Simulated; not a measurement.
# Bi4Dy2, PBE: a self-consistent calculation at fixed positions

Program: an electronic-structure code (development build), plane waves with its own PAW datasets. The cell is a known structure type with other elements put in, then strained and with its atoms displaced. It was generated, and needn't be a real material.

## Input

Lengths are in Å, energies in eV and positions fractional. Keys for the starting density, mixing and convergence are left out.

```yaml
crystal:
  lattice:
    - [4.463977, -0.007953, -0.01073]
    - [-0.007953, 4.489299, -0.012627]
    - [-0.022211, -0.026138, 9.17776]
  atoms:
    - { symbol: Bi, position: [0.00908, 0.994026, 0.007586] }
    - { symbol: Bi, position: [0.49732, 0.494346, 0.998714] }
    - { symbol: Bi, position: [0.498188, 0.007224, 0.626871] }
    - { symbol: Bi, position: [0.004064, 0.50195, 0.37519] }
    - { symbol: Dy, position: [0.502378, 0.002201, 0.280452] }
    - { symbol: Dy, position: [0.989758, 0.499697, 0.718484] }
kpoints:
  mp_grid: { grid: [4, 4, 2], shift: [0.0, 0.0, 0.5] }
magnetization:
  spin_polarized: false
scf:
  occupations: { method: fermi_dirac }
  lower_state_search: "off"
hamiltonian:
  pseudopotentials: { kind: paw }
  xc: pbe
basis:
  ecutwfc: 420
```

## Result

- Free energy: -70792.8362 eV per cell, -11798.8060 eV per atom (its zero depends on the PAW datasets)
- Energy extrapolated to zero smearing: -70792.0720 eV per cell
- Valence electrons: 100
- k-points at the start of the run: 16
- Spin: not polarised

Electrons near each atom are the smooth valence density's integral over a sphere (radii in Å: Bi 1.40, Dy 1.40). The spheres may overlap, only waves up to 11 Å⁻¹ are summed, and the values aren't ionic charges.

| Atom | Electrons |
|---|---|
| Bi 1 | 12.88 |
| Bi 2 | 12.88 |
| Bi 3 | 12.90 |
| Bi 4 | 12.89 |
| Dy 5 | 17.87 |
| Dy 6 | 17.86 |

Long-wave Fourier components of the smooth valence density, as its integral over the cell times exp(-iG·r), in electrons:

| h k l | d, Å | Re | Im |
|---|---|---|---|
| 0 0 1 | 9.178 | 0.88 | -0.45 |
| 0 0 2 | 4.589 | -7.60 | -1.07 |
| 0 1 0 | 4.489 | -0.01 | -0.59 |
| 1 0 0 | 4.464 | -0.06 | 0.04 |
| 0 1 -1 | 4.042 | -0.07 | 15.8 |
| 0 1 1 | 4.024 | 0.46 | -15.1 |
| 1 0 -1 | 4.022 | 0.65 | -15.0 |
| 1 0 1 | 4.007 | -1.08 | 13.5 |
| 0 1 -2 | 3.218 | 0.08 | 8.08 |
| 1 0 -2 | 3.208 | -0.07 | -7.54 |
| 0 1 2 | 3.200 | -0.73 | -7.57 |
| 1 0 2 | 3.192 | 0.59 | 4.33 |
| 1 -1 0 | 3.171 | -26.2 | -2.12 |
| 1 1 0 | 3.160 | -26.1 | 0.38 |

This state isn't known to be the ground state.
